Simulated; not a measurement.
# Hf4, PBE0: a self-consistent calculation at fixed positions

Program: an electronic-structure code (development build), plane waves with its own PAW datasets. The cell is strained, with displaced atoms. It was generated, and needn't be a real material.

## Input

Lengths are in Å, energies in eV and positions fractional. Keys for the starting density, mixing and convergence are left out.

```yaml
crystal:
  lattice:
    - [4.650738, 2.713229, -0.042097]
    - [-1.512317, 2.647534, -0.002739]
    - [-0.031098, -0.022952, 4.879223]
  atoms:
    - { symbol: Hf, position: [0.188251, 0.545615, 0.139468] }
    - { symbol: Hf, position: [0.683822, 0.988229, 0.222775] }
    - { symbol: Hf, position: [0.372299, 0.045907, 0.72671] }
    - { symbol: Hf, position: [0.811678, 0.63009, 0.744562] }
kpoints:
  mp_grid: { grid: [2, 4, 3], shift: [0, 0, 0] }
magnetization:
  spin_polarized: false
scf:
  occupations: { method: fermi_dirac }
hamiltonian:
  pseudopotentials: { kind: paw }
  xc: pbe0
basis:
  ecutwfc: 420
```

## Result

The hybrid ran on the mesh above. Its free energy and density were then corrected to a 4×6×4 mesh, by adding the change that a PBE run showed between the two meshes.

- Free energy: -62874.9349 eV per cell, -15718.7337 eV per atom (its zero depends on the PAW datasets)
- Valence electrons: 104
- k-points at the start of the run: 14
- Spin: not polarised

Electrons near each atom are the smooth valence density's integral over a sphere (radii in Å: Hf 1.40). The spheres may overlap, only waves up to 11 Å⁻¹ are summed, and the values aren't ionic charges.

| Atom | Electrons |
|---|---|
| Hf 1 | 24.23 |
| Hf 2 | 24.26 |
| Hf 3 | 24.34 |
| Hf 4 | 24.34 |

Long-wave Fourier components of the smooth valence density, as its integral over the cell times exp(-iG·r), in electrons:

| h k l | d, Å | Re | Im |
|---|---|---|---|
| 1 0 0 | 5.384 | -7.75 | 4.46 |
| 0 0 1 | 4.879 | 13.9 | 5.21 |
| 1 0 -1 | 3.644 | 5.57 | -3.11 |
| 1 0 1 | 3.587 | 4.60 | -11.0 |
| 0 1 0 | 3.049 | 5.57 | 14.1 |
| 2 0 0 | 2.692 | -34.4 | 4.14 |
| 1 1 0 | 2.663 | -37.9 | 16.4 |
| 1 -1 0 | 2.643 | -16.1 | -1.18 |
| 0 1 -1 | 2.587 | -6.25 | 3.02 |
| 0 1 1 | 2.584 | -11.1 | 3.58 |
| 0 0 2 | 2.439 | -45.6 | -24.8 |
| 2 0 -1 | 2.373 | 34.7 | -17.4 |
| 1 1 -1 | 2.347 | -35.2 | 30.4 |
| 2 0 1 | 2.341 | -49.8 | -3.93 |

This state isn't known to be the ground state.
